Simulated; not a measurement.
# F12K4, a composed functional: a self-consistent calculation at fixed positions

Program: an electronic-structure code (development build), plane waves with its own PAW datasets. The cell is a known structure type with other elements put in, at an estimated volume. It was generated, and needn't be a real material.

## Input

Lengths are in Å, energies in eV and positions fractional. Keys for the starting density, mixing and convergence are left out.

```yaml
crystal:
  lattice:
    - [-4.530219, 4.530219, 3.745859]
    - [4.530219, -4.530219, 3.745859]
    - [4.530219, 4.530219, -3.745859]
  atoms:
    - { symbol: F, position: [0.2193, 0.2807, 0.5] }
    - { symbol: F, position: [0.2807, 0.7807, 0.0614] }
    - { symbol: F, position: [0.7807, 0.7193, 0.5] }
    - { symbol: F, position: [0.7193, 0.2193, 0.9386] }
    - { symbol: F, position: [0.0667, 0.2489, 0.3156] }
    - { symbol: F, position: [0.2489, 0.9333, 0.1822] }
    - { symbol: F, position: [0.9333, 0.7511, 0.6844] }
    - { symbol: F, position: [0.7511, 0.0667, 0.8178] }
    - { symbol: F, position: [0.4333, 0.7489, 0.1822] }
    - { symbol: F, position: [0.2511, 0.4333, 0.6844] }
    - { symbol: F, position: [0.5667, 0.2511, 0.8178] }
    - { symbol: F, position: [0.7489, 0.5667, 0.3156] }
    - { symbol: K, position: [0.25, 0.25, 0.0] }
    - { symbol: K, position: [0.75, 0.75, 0.0] }
    - { symbol: K, position: [0.75, 0.25, 0.5] }
    - { symbol: K, position: [0.25, 0.75, 0.5] }
kpoints:
  mp_grid: { grid: [3, 3, 3], shift: [0.5, 0.5, 0.5] }
magnetization:
  spin_polarized: false
scf:
  occupations: { method: fermi_dirac, width: 0.0546 }
  lower_state_search: "off"
hamiltonian:
  pseudopotentials: { kind: paw }
  xc:
    exchange: { pbe: { weight: 1.0, kappa: 0.811, mu: 0.1568 } }
    correlation: lyp
basis:
  ecutwfc: 420
```

## Result

- Free energy: -15699.9815 eV per cell, -981.2488 eV per atom (its zero depends on the PAW datasets)
- Energy extrapolated to zero smearing: -15699.9801 eV per cell
- Valence electrons: 120
- k-points at the start of the run: 6
- Spin: not polarised

Electrons near each atom are the smooth valence density's integral over a sphere (radii in Å: F 0.96, K 1.40). The spheres may overlap, only waves up to 11 Å⁻¹ are summed, and the values aren't ionic charges.

| Atom | Electrons |
|---|---|
| F 1 | 6.94 |
| F 2 | 6.94 |
| F 3 | 6.94 |
| F 4 | 6.94 |
| F 5 | 6.79 |
| F 6 | 6.79 |
| F 7 | 6.79 |
| F 8 | 6.79 |
| F 9 | 6.79 |
| F 10 | 6.79 |
| F 11 | 6.79 |
| F 12 | 6.79 |
| K 13 | 7.78 |
| K 14 | 7.78 |
| K 15 | 7.78 |
| K 16 | 7.78 |

Long-wave Fourier components of the smooth valence density, as its integral over the cell times exp(-iG·r), in electrons:

| h k l | d, Å | Re | Im |
|---|---|---|---|
| 0 0 1 | 6.407 | -0.51 | 0.00 |
| 1 -1 0 | 6.407 | -0.51 | 0.00 |
| 1 -1 1 | 4.530 | -4.59 | 0.00 |
| 1 -1 -1 | 4.530 | -4.59 | 0.00 |
| 1 1 -1 | 3.746 | 47.2 | 0.00 |
| 0 1 1 | 3.564 | 25.5 | 0.00 |
| 0 1 -2 | 3.564 | -25.5 | 0.00 |
| 1 0 1 | 3.564 | -25.5 | 0.00 |
| 1 0 -2 | 3.564 | 25.5 | 0.00 |
| 1 -2 0 | 3.564 | -25.5 | 0.00 |
| 1 -2 1 | 3.564 | 25.5 | 0.00 |
| 2 -1 0 | 3.564 | 25.5 | 0.00 |
| 2 -1 -1 | 3.564 | -25.5 | 0.00 |
| 0 2 -1 | 3.234 | -0.49 | 0.00 |

This state isn't known to be the ground state.
